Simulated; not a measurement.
# Sb2Ag2Mg2, a composed functional: a self-consistent calculation at fixed positions

Program: an electronic-structure code (development build), plane waves with its own PAW datasets. The cell is a slab in vacuum. It was generated, and needn't be a real material.

## Input

Lengths are in Å, energies in eV and positions fractional. Keys for the starting density, mixing and convergence are left out.

```yaml
crystal:
  lattice:
    - [4.388477, 0.0, 0.0]
    - [-0.081885, 4.416362, 0.0]
    - [0.0, 0.0, 22.34428798]
  atoms:
    - { symbol: Sb, position: [0.264718, 0.266347, 0.51470683] }
    - { symbol: Sb, position: [0.803942, 0.786392, 0.38041042] }
    - { symbol: Ag, position: [0.743341, 0.288659, 0.61904245] }
    - { symbol: Ag, position: [0.065275, 0.712058, 0.61958958] }
    - { symbol: Mg, position: [0.176121, 0.22752, 0.39239519] }
    - { symbol: Mg, position: [0.685287, 0.678263, 0.51503435] }
kpoints:
  mp_grid: { grid: [4, 4, 1], shift: [0.0, 0.5, 0.0] }
magnetization:
  spin_polarized: false
scf:
  occupations: { method: fermi_dirac }
  lower_state_search: "off"
hamiltonian:
  pseudopotentials: { kind: paw }
  xc:
    exchange: { pbe: { weight: 1.0, kappa: 0.828, mu: 0.1803 } }
    correlation: pbe
efield:
  axis: 3
  dipole_correction: true
  amplitude: -0.057
basis:
  ecutwfc: 420
```

## Result

- Free energy: -31855.1005 eV per cell, -5309.1834 eV per atom (its zero depends on the PAW datasets)
- Energy extrapolated to zero smearing: -31855.0323 eV per cell
- Valence electrons: 88
- k-points at the start of the run: 8
- Spin: not polarised

Electrons near each atom are the smooth valence density's integral over a sphere (radii in Å: Sb 1.40, Ag 1.40, Mg 1.40). The spheres may overlap, only waves up to 11 Å⁻¹ are summed, and the values aren't ionic charges.

| Atom | Electrons |
|---|---|
| Sb 1 | 13.13 |
| Sb 2 | 13.08 |
| Ag 3 | 18.07 |
| Ag 4 | 18.07 |
| Mg 5 | 8.91 |
| Mg 6 | 8.91 |

Long-wave Fourier components of the smooth valence density, as the integral over the cell of the density times exp(-iG·r), in electrons:

| h k l | d, Å | Re | Im |
|---|---|---|---|
| 0 0 1 | 22.344 | -70.8 | 11.7 |
| 0 0 2 | 11.172 | 29.2 | -17.4 |
| 0 0 3 | 7.448 | 12.8 | 15.0 |
| 0 0 4 | 5.586 | -33.5 | -7.09 |
| 0 0 5 | 4.469 | 25.5 | -0.39 |
| 0 1 0 | 4.416 | -8.43 | -0.85 |
| 1 0 0 | 4.388 | 16.8 | 9.06 |
| 0 1 1 | 4.332 | 10.2 | -5.84 |
| 0 1 -1 | 4.332 | 4.46 | 10.1 |
| 1 0 1 | 4.306 | -14.4 | -1.29 |
| 1 0 -1 | 4.306 | -8.11 | -9.14 |
| 0 1 2 | 4.107 | -8.33 | 6.86 |
| 0 1 -2 | 4.107 | -0.95 | -16.5 |
| 1 0 2 | 4.084 | 2.74 | -8.93 |

This state isn't known to be the ground state.
